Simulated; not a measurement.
# AsOF, r2SCAN: a self-consistent calculation at fixed positions

Program: an electronic-structure code (development build), plane waves with its own PAW datasets. The system is an isolated atom, molecule or cluster in a periodic box.

## Input

Lengths are in Å, energies in eV and positions fractional. Keys for the starting density, mixing and convergence are left out.

```yaml
crystal:
  lattice:
    - [12.910617, 0.0, 0.0]
    - [0.0, 13.189149, 0.0]
    - [0.0, 0.0, 11.767729]
  atoms:
    - { symbol: As, position: [0.53961855, 0.458947561, 0.529331723] }
    - { symbol: O, position: [0.429003242, 0.419943436, 0.47380459] }
    - { symbol: F, position: [0.570996758, 0.580056564, 0.470668277] }
kpoints:
  mp_grid: { grid: [1, 1, 1], shift: [0.0, 0.0, 0.0] }
magnetization:
  spin_polarized: false
scf:
  occupations: { method: fermi_dirac }
  lower_state_search: "off"
hamiltonian:
  pseudopotentials: { kind: paw }
  xc: r2scan
basis:
  ecutwfc: 500
```

## Result

- Free energy: -6240.7854 eV per cell, -2080.2618 eV per atom (its zero depends on the PAW datasets)
- Energy extrapolated to zero smearing: -6240.7854 eV per cell
- Valence electrons: 28
- k-points at the start of the run: 1
- Spin: not polarised

Electrons near each atom are the smooth valence density's integral over a sphere (radii in Å: As 1.40, O 0.95, F 0.96). The spheres may overlap, only waves up to 11 Å⁻¹ are summed, and the values aren't ionic charges.

| Atom | Electrons |
|---|---|
| As 1 | 14.89 |
| O 2 | 5.64 |
| F 3 | 6.72 |

Long-wave Fourier components of the smooth valence density, as its integral over the cell times exp(-iG·r), in electrons:

| h k l | d, Å | Re | Im |
|---|---|---|---|
| 0 1 0 | 13.189 | -25.3 | -3.17 |
| 1 0 0 | 12.911 | -25.6 | 3.84 |
| 0 0 1 | 11.768 | -26.8 | 0.25 |
| 1 1 0 | 9.226 | 21.3 | -0.60 |
| 1 -1 0 | 9.226 | 25.1 | -6.62 |
| 0 1 1 | 8.781 | 25.0 | 2.58 |
| 0 1 -1 | 8.781 | 23.4 | 3.45 |
| 1 0 1 | 8.697 | 24.0 | -4.05 |
| 1 0 -1 | 8.697 | 25.1 | -3.30 |
| 1 1 1 | 7.261 | -20.7 | 1.75 |
| 1 1 -1 | 7.261 | -20.2 | -0.57 |
| 1 -1 1 | 7.261 | -22.8 | 6.22 |
| 1 -1 -1 | 7.261 | -25.3 | 6.43 |
| 0 2 0 | 6.595 | 18.2 | 5.72 |

This state isn't known to be the ground state.
